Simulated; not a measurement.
# YB2Ru3, a composed functional: a self-consistent calculation at fixed positions

Program: an electronic-structure code (development build), plane waves with its own PAW datasets. The cell matches entry 1510826 of the Crystallography Open Database, at 0.995 times its volume per atom.

## Input

Lengths are in Å, energies in eV and positions fractional. Keys for the starting density, mixing and convergence are left out.

```yaml
crystal:
  lattice:
    - [5.47143, 0.0, 0.0]
    - [-2.735715, 4.738402, 0.0]
    - [0.0, 0.0, 3.022713]
  atoms:
    - { symbol: "Y", position: [0.0, 0.0, 0.0] }
    - { symbol: B, position: [0.3333, 0.6667, 0.0] }
    - { symbol: B, position: [0.6666, 0.3333, 0.0] }
    - { symbol: Ru, position: [0.5, 0.0, 0.5] }
    - { symbol: Ru, position: [0.5, 0.5, 0.5] }
    - { symbol: Ru, position: [0.0, 0.5, 0.5] }
kpoints:
  mp_grid: { grid: [4, 4, 6], shift: [0.0, 0.0, 0.0] }
magnetization:
  spin_polarized: false
scf:
  occupations: { method: gaussian, width: 0.0713 }
  lower_state_search: "off"
hamiltonian:
  pseudopotentials: { kind: paw }
  xc:
    exchange: { pbe: { weight: 1.0, kappa: 0.532, mu: 0.1547 } }
    correlation: pbe
basis:
  ecutwfc: 420
```

## Result

- Free energy: -21597.5621 eV per cell, -3599.5937 eV per atom (its zero depends on the PAW datasets)
- Energy extrapolated to zero smearing: -21597.5569 eV per cell
- Valence electrons: 65
- k-points at the start of the run: 28
- Spin: not polarised

Electrons near each atom are the smooth valence density's integral over a sphere (radii in Å: Y 1.40, B 1.15, Ru 1.40). The spheres may overlap, only waves up to 11 Å⁻¹ are summed, and the values aren't ionic charges.

| Atom | Electrons |
|---|---|
| Y 1 | 8.98 |
| B 2 | 3.17 |
| B 3 | 3.17 |
| Ru 4 | 15.53 |
| Ru 5 | 15.53 |
| Ru 6 | 15.53 |

Long-wave Fourier components of the smooth valence density, as its integral over the cell times exp(-iG·r), in electrons:

| h k l | d, Å | Re | Im |
|---|---|---|---|
| 0 1 0 | 4.738 | -7.24 | 0.00 |
| 1 0 0 | 4.738 | -7.25 | 0.00 |
| 1 -1 0 | 4.738 | -7.25 | 0.00 |
| 0 0 1 | 3.023 | -21.0 | 0.00 |
| 1 1 0 | 2.736 | -1.97 | 0.00 |
| 1 -2 0 | 2.736 | -1.97 | 0.00 |
| 2 -1 0 | 2.736 | -1.97 | 0.00 |
| 0 1 1 | 2.548 | 11.4 | 0.00 |
| 0 1 -1 | 2.548 | 11.4 | 0.00 |
| 1 0 1 | 2.548 | 11.4 | 0.00 |
| 1 0 -1 | 2.548 | 11.4 | 0.00 |
| 1 -1 1 | 2.548 | 11.4 | 0.00 |
| 1 -1 -1 | 2.548 | 11.4 | 0.00 |
| 0 2 0 | 2.369 | 25.1 | 0.00 |

This state isn't known to be the ground state.
